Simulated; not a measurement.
# Zn2Fe4O8, PBE +U: a self-consistent calculation at fixed positions

Program: an electronic-structure code (development build), plane waves with its own PAW datasets. The cell matches entry 9006893 of the Crystallography Open Database, at 1.010 times its volume per atom.

## Input

Lengths are in Å, energies in eV and positions fractional. Keys for the starting density, mixing and convergence are left out.

```yaml
crystal:
  lattice:
    - [0.0, 4.23441798, 4.23441798]
    - [4.23441798, 0.0, 4.23441798]
    - [4.23441798, 4.23441798, 0.0]
  atoms:
    - { symbol: Zn, position: [0.125, 0.125, 0.125] }
    - { symbol: Zn, position: [0.875, 0.875, 0.875] }
    - { symbol: Fe, position: [0.5, 0.5, 0.5] }
    - { symbol: Fe, position: [0.0, 0.5, 0.5] }
    - { symbol: Fe, position: [0.5, 0.5, 0.0] }
    - { symbol: Fe, position: [0.5, 0.0, 0.5] }
    - { symbol: O, position: [0.2605, 0.2605, 0.2605] }
    - { symbol: O, position: [0.2815, 0.7395, 0.7395] }
    - { symbol: O, position: [0.2605, 0.2605, 0.7185] }
    - { symbol: O, position: [0.7395, 0.2815, 0.7395] }
    - { symbol: O, position: [0.7185, 0.2605, 0.2605] }
    - { symbol: O, position: [0.7395, 0.7395, 0.7395] }
    - { symbol: O, position: [0.2605, 0.7185, 0.2605] }
    - { symbol: O, position: [0.7395, 0.7395, 0.2815] }
kpoints:
  mp_grid: { grid: [4, 4, 4], shift: [0.0, 0.0, 0.0] }
magnetization:
  spin_polarized: true
scf:
  occupations: { method: gaussian, width: 0.0674 }
hamiltonian:
  pseudopotentials: { kind: paw }
  xc: pbe
  hubbard:
    projectors: all-electron-ortho-atomic
    sites: [{ species: Fe, l: d, u: 4.72, j: 0.68 }]
basis:
  ecutwfc: 420
```

## Result

- Free energy: -29091.1490 eV per cell, -2077.9392 eV per atom (its zero depends on the PAW datasets)
- Energy extrapolated to zero smearing: -29091.1490 eV per cell
- Valence electrons: 136
- k-points at the start of the run: 36 (the crystal's symmetry wasn't imposed)
- Spin: collinear
- Total spin moment of the cell: about 0.0 μB

Electrons near each atom are the smooth valence density's integral over a sphere (radii in Å: Zn 1.40, Fe 1.40, O 0.95). The spheres may overlap, only waves up to 11 Å⁻¹ are summed, and the values aren't ionic charges. The spin moments are the program's own, from other spheres that don't overlap.

| Atom | Electrons | Spin moment, μB |
|---|---|---|
| Zn 1 | 11.71 | 0.00 |
| Zn 2 | 11.71 | 0.00 |
| Fe 3 | 15.75 | 3.92 |
| Fe 4 | 15.75 | 3.92 |
| Fe 5 | 15.75 | -3.92 |
| Fe 6 | 15.75 | -3.92 |
| O 7 | 5.73 | -0.10 |
| O 8 | 5.73 | -0.10 |
| O 9 | 5.73 | 0.10 |
| O 10 | 5.73 | 0.10 |
| O 11 | 5.73 | -0.10 |
| O 12 | 5.73 | -0.10 |
| O 13 | 5.73 | 0.10 |
| O 14 | 5.73 | 0.10 |

Long-wave Fourier components of the smooth valence density, as its integral over the cell times exp(-iG·r), in electrons:

| h k l | d, Å | Re | Im |
|---|---|---|---|
| 0 0 1 | 4.889 | -17.1 | 0.00 |
| 0 1 0 | 4.889 | -17.1 | 0.00 |
| 1 0 0 | 4.889 | -17.1 | 0.00 |
| 1 1 1 | 4.889 | 17.1 | 0.00 |
| 0 1 -1 | 2.994 | 17.4 | 0.00 |
| 1 0 -1 | 2.994 | 17.4 | 0.00 |
| 1 1 2 | 2.994 | -17.4 | 0.00 |
| 1 2 1 | 2.994 | -17.4 | 0.00 |
| 1 -1 0 | 2.994 | 17.4 | 0.00 |
| 2 1 1 | 2.994 | -17.4 | 0.00 |
| 0 1 2 | 2.554 | -30.0 | 0.00 |
| 0 2 1 | 2.554 | -30.0 | 0.00 |
| 1 0 2 | 2.554 | -30.0 | 0.00 |
| 1 1 -1 | 2.554 | 30.0 | 0.00 |

This state isn't known to be the ground state.
